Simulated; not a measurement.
# I4F2O10, r2SCAN: a self-consistent calculation at fixed positions

Program: an electronic-structure code (development build), plane waves with its own PAW datasets. The cell is a known structure type with other elements put in, then strained and with its atoms displaced. It was generated, and needn't be a real material.

## Input

Lengths are in Å, energies in eV and positions fractional. Keys for the starting density, mixing and convergence are left out.

```yaml
crystal:
  lattice:
    - [6.774589, 0.008957, 0.004094]
    - [1.790791, 7.59177, 0.007481]
    - [-0.261728, -1.643232, 6.346934]
  atoms:
    - { symbol: I, position: [0.756262, 0.510945, 0.390051] }
    - { symbol: I, position: [0.240734, 0.50477, 0.60628] }
    - { symbol: I, position: [0.259999, 0.200463, 0.035697] }
    - { symbol: I, position: [0.746239, 0.795836, 0.959] }
    - { symbol: F, position: [0.754966, 0.291256, 0.849947] }
    - { symbol: F, position: [0.232168, 0.7137, 0.170454] }
    - { symbol: O, position: [0.027148, 0.147227, 0.7596] }
    - { symbol: O, position: [0.970233, 0.86313, 0.226351] }
    - { symbol: O, position: [0.595542, 0.107046, 0.926871] }
    - { symbol: O, position: [0.418663, 0.859524, 0.046985] }
    - { symbol: O, position: [0.614409, 0.32539, 0.567849] }
    - { symbol: O, position: [0.400573, 0.661742, 0.405934] }
    - { symbol: O, position: [0.250727, 0.480753, 0.942318] }
    - { symbol: O, position: [0.728006, 0.50641, 0.077089] }
    - { symbol: O, position: [0.102029, 0.306531, 0.378014] }
    - { symbol: O, position: [0.879213, 0.705972, 0.658402] }
kpoints:
  mp_grid: { grid: [3, 3, 3], shift: [0.0, 0.5, 0.0] }
magnetization:
  spin_polarized: false
scf:
  occupations: { method: methfessel_paxton, width: 0.0459 }
  lower_state_search: "off"
hamiltonian:
  pseudopotentials: { kind: paw }
  xc: r2scan
basis:
  ecutwfc: 500
```

## Result

- Free energy: -37368.2741 eV per cell, -2335.5171 eV per atom (its zero depends on the PAW datasets)
- Energy extrapolated to zero smearing: -37368.2745 eV per cell
- Valence electrons: 142
- k-points at the start of the run: 14
- Spin: not polarised

Electrons near each atom are the smooth valence density's integral over a sphere (radii in Å: I 1.40, F 0.96, O 0.95). The spheres may overlap, only waves up to 11 Å⁻¹ are summed, and the values aren't ionic charges.

| Atom | Electrons |
|---|---|
| I 1 | 14.77 |
| I 2 | 14.64 |
| I 3 | 14.59 |
| I 4 | 14.72 |
| F 5 | 6.45 |
| F 6 | 6.44 |
| O 7 | 5.21 |
| O 8 | 5.25 |
| O 9 | 5.30 |
| O 10 | 5.33 |
| O 11 | 5.25 |
| O 12 | 5.30 |
| O 13 | 5.35 |
| O 14 | 5.42 |
| O 15 | 5.43 |
| O 16 | 5.52 |

Long-wave Fourier components of the smooth valence density, as its integral over the cell times exp(-iG·r), in electrons:

| h k l | d, Å | Re | Im |
|---|---|---|---|
| 0 1 0 | 7.349 | -29.5 | 1.68 |
| 1 0 0 | 6.590 | 1.57 | 1.46 |
| 0 0 1 | 6.348 | 17.5 | 0.08 |
| 1 1 0 | 5.581 | -12.9 | -0.01 |
| 0 1 -1 | 5.537 | 19.6 | -1.55 |
| 1 0 1 | 4.618 | -12.3 | 1.10 |
| 1 1 -1 | 4.605 | -1.65 | 3.09 |
| 1 0 -1 | 4.528 | -2.73 | -0.20 |
| 1 -1 0 | 4.429 | 12.5 | 0.89 |
| 0 1 1 | 4.302 | 41.7 | 2.62 |
| 1 -1 1 | 3.949 | -4.82 | -1.20 |
| 1 1 1 | 3.872 | -37.2 | -1.93 |
| 0 2 0 | 3.674 | -11.5 | -1.16 |
| 0 2 -1 | 3.593 | -27.2 | 3.64 |

This state isn't known to be the ground state.
